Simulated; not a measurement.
# Be2Li2P2, PBEsol: a self-consistent calculation at fixed positions

Program: an electronic-structure code (development build), plane waves with its own PAW datasets. The cell is a known structure type with other elements put in, then strained and with its atoms displaced. It was generated, and needn't be a real material.

## Input

Lengths are in Å, energies in eV and positions fractional. Keys for the starting density, mixing and convergence are left out.

```yaml
crystal:
  lattice:
    - [3.897795, 0.049372, -0.025755]
    - [-1.906141, 3.270047, 0.049717]
    - [-0.041782, 0.069009, 6.065701]
  atoms:
    - { symbol: Be, position: [0.337224, 0.66741, 0.018186] }
    - { symbol: Be, position: [0.660386, 0.303976, 0.478463] }
    - { symbol: Li, position: [0.004662, 0.012958, 0.15235] }
    - { symbol: Li, position: [0.993818, 0.989356, 0.679848] }
    - { symbol: P, position: [0.310728, 0.637669, 0.412018] }
    - { symbol: P, position: [0.646588, 0.342086, 0.899006] }
kpoints:
  mp_grid: { grid: [5, 6, 3], shift: [0.0, 0.0, 0.0] }
magnetization:
  spin_polarized: false
scf:
  occupations: { method: fermi_dirac }
  lower_state_search: "off"
hamiltonian:
  pseudopotentials: { kind: paw }
  xc: pbesol
basis:
  ecutwfc: 420
```

## Result

- Free energy: -2069.6576 eV per cell, -344.9429 eV per atom (its zero depends on the PAW datasets)
- Energy extrapolated to zero smearing: -2069.6574 eV per cell
- Valence electrons: 20
- k-points at the start of the run: 46
- Spin: not polarised

Electrons near each atom are the smooth valence density's integral over a sphere (radii in Å: Be 1.31, Li 1.40, P 1.39). The spheres may overlap, only waves up to 11 Å⁻¹ are summed, and the values aren't ionic charges.

| Atom | Electrons |
|---|---|
| Be 1 | 1.92 |
| Be 2 | 1.93 |
| Li 3 | 2.96 |
| Li 4 | 2.92 |
| P 5 | 4.64 |
| P 6 | 4.59 |

Long-wave Fourier components of the smooth valence density, as the integral over the cell of the density times exp(-iG·r), in electrons:

| h k l | d, Å | Re | Im |
|---|---|---|---|
| 0 0 1 | 6.064 | 0.23 | 0.14 |
| 1 0 0 | 3.392 | 0.91 | -0.32 |
| 1 -1 0 | 3.316 | 1.37 | -0.02 |
| 0 1 0 | 3.293 | 0.69 | -0.25 |
| 0 0 2 | 3.032 | 0.67 | 0.18 |
| 1 0 -1 | 2.961 | 1.82 | 1.65 |
| 1 0 1 | 2.960 | -1.86 | 1.53 |
| 1 -1 -1 | 2.939 | -1.36 | -2.02 |
| 0 1 1 | 2.922 | 1.69 | -1.24 |
| 1 -1 1 | 2.881 | 2.40 | -1.31 |
| 0 1 -1 | 2.867 | -0.85 | -1.68 |
| 1 -1 -2 | 2.264 | -2.07 | 3.31 |
| 1 0 -2 | 2.261 | -1.94 | 3.22 |
| 1 0 2 | 2.260 | -1.95 | -3.47 |

This state isn't known to be the ground state.
